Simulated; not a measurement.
# Se3Li6Cd2H4O4, PBE: a self-consistent calculation at fixed positions

Program: an electronic-structure code (development build), plane waves with its own PAW datasets. The cell is a stack of two films. It was generated, and needn't be a real material.

## Input

Lengths are in Å, energies in eV and positions fractional. Keys for the starting density, mixing and convergence are left out.

```yaml
crystal:
  lattice:
    - [5.057639, 0.016827, 0.017338]
    - [1.500517, 3.455474, 0.008429]
    - [0.049492, 0.014067, 14.72293]
  atoms:
    - { symbol: Se, position: [0.050051, 0.253791, 0.101338] }
    - { symbol: Se, position: [0.39185, 0.58243, 0.315966] }
    - { symbol: Se, position: [0.714438, 0.929022, 0.513182] }
    - { symbol: Li, position: [0.374993, 0.608882, 0.155398] }
    - { symbol: Li, position: [0.716992, 0.929744, 0.360047] }
    - { symbol: Li, position: [0.056887, 0.236638, 0.560334] }
    - { symbol: Li, position: [0.716315, 0.90632, 0.052287] }
    - { symbol: Li, position: [0.030457, 0.2607, 0.252788] }
    - { symbol: Li, position: [0.374471, 0.601322, 0.463753] }
    - { symbol: Cd, position: [0.490534, 0.719358, 0.939405] }
    - { symbol: Cd, position: [0.553877, 0.179815, 0.679003] }
    - { symbol: H, position: [0.77504, 0.073415, 0.875394] }
    - { symbol: H, position: [0.259545, 0.837261, 0.754354] }
    - { symbol: H, position: [0.021409, 0.79148, 0.8109] }
    - { symbol: O, position: [0.835209, 0.564363, 0.660337] }
    - { symbol: O, position: [0.6307, 0.13892, 0.85053] }
    - { symbol: O, position: [0.304432, 0.816976, 0.684842] }
    - { symbol: H, position: [0.096299, 0.141167, 0.872543] }
    - { symbol: O, position: [0.101188, 0.855051, 0.881959] }
kpoints:
  mp_grid: { grid: [4, 5, 2], shift: [0.5, 0.0, 0.0] }
magnetization:
  spin_polarized: false
scf:
  occupations: { method: fermi_dirac }
  lower_state_search: "off"
hamiltonian:
  pseudopotentials: { kind: paw }
  xc: pbe
basis:
  ecutwfc: 420
```

## Result

- Free energy: -36477.4392 eV per cell, -1919.8652 eV per atom (its zero depends on the PAW datasets)
- Energy extrapolated to zero smearing: -36477.3423 eV per cell
- Valence electrons: 134
- k-points at the start of the run: 20
- Spin: not polarised

Electrons near each atom are the smooth valence density's integral over a sphere (radii in Å: Se 1.40, Li 1.40, Cd 1.40, H 0.66, O 0.95). The spheres may overlap, only waves up to 11 Å⁻¹ are summed, and the values aren't ionic charges.

| Atom | Electrons |
|---|---|
| Se 1 | 15.11 |
| Se 2 | 15.18 |
| Se 3 | 15.13 |
| Li 4 | 2.88 |
| Li 5 | 3.00 |
| Li 6 | 2.96 |
| Li 7 | 2.90 |
| Li 8 | 2.89 |
| Li 9 | 3.05 |
| Cd 10 | 18.88 |
| Cd 11 | 18.79 |
| H 12 | 1.84 |
| H 13 | 0.91 |
| H 14 | 0.64 |
| O 15 | 5.47 |
| O 16 | 6.01 |
| O 17 | 5.72 |
| H 18 | 0.81 |
| O 19 | 5.85 |

Long-wave Fourier components of the smooth valence density, as its integral over the cell times exp(-iG·r), in electrons:

| h k l | d, Å | Re | Im |
|---|---|---|---|
| 0 0 1 | 14.723 | 1.38 | 17.0 |
| 0 0 2 | 7.361 | 3.81 | -5.37 |
| 0 0 3 | 4.908 | 17.5 | 10.4 |
| 1 0 0 | 4.632 | -29.8 | 4.97 |
| 1 0 1 | 4.426 | -6.80 | -30.1 |
| 1 0 -1 | 4.412 | 23.3 | 1.43 |
| 1 0 2 | 3.930 | 11.1 | -4.33 |
| 1 0 -2 | 3.911 | -1.63 | 31.8 |
| 0 0 4 | 3.681 | -14.6 | 11.3 |
| 1 1 0 | 3.527 | 8.96 | 0.02 |
| 0 1 0 | 3.450 | 8.79 | 7.43 |
| 1 1 1 | 3.435 | -4.87 | -34.6 |
| 1 1 -1 | 3.425 | 19.6 | -24.8 |
| 1 0 3 | 3.378 | -28.5 | -25.1 |

This state isn't known to be the ground state.
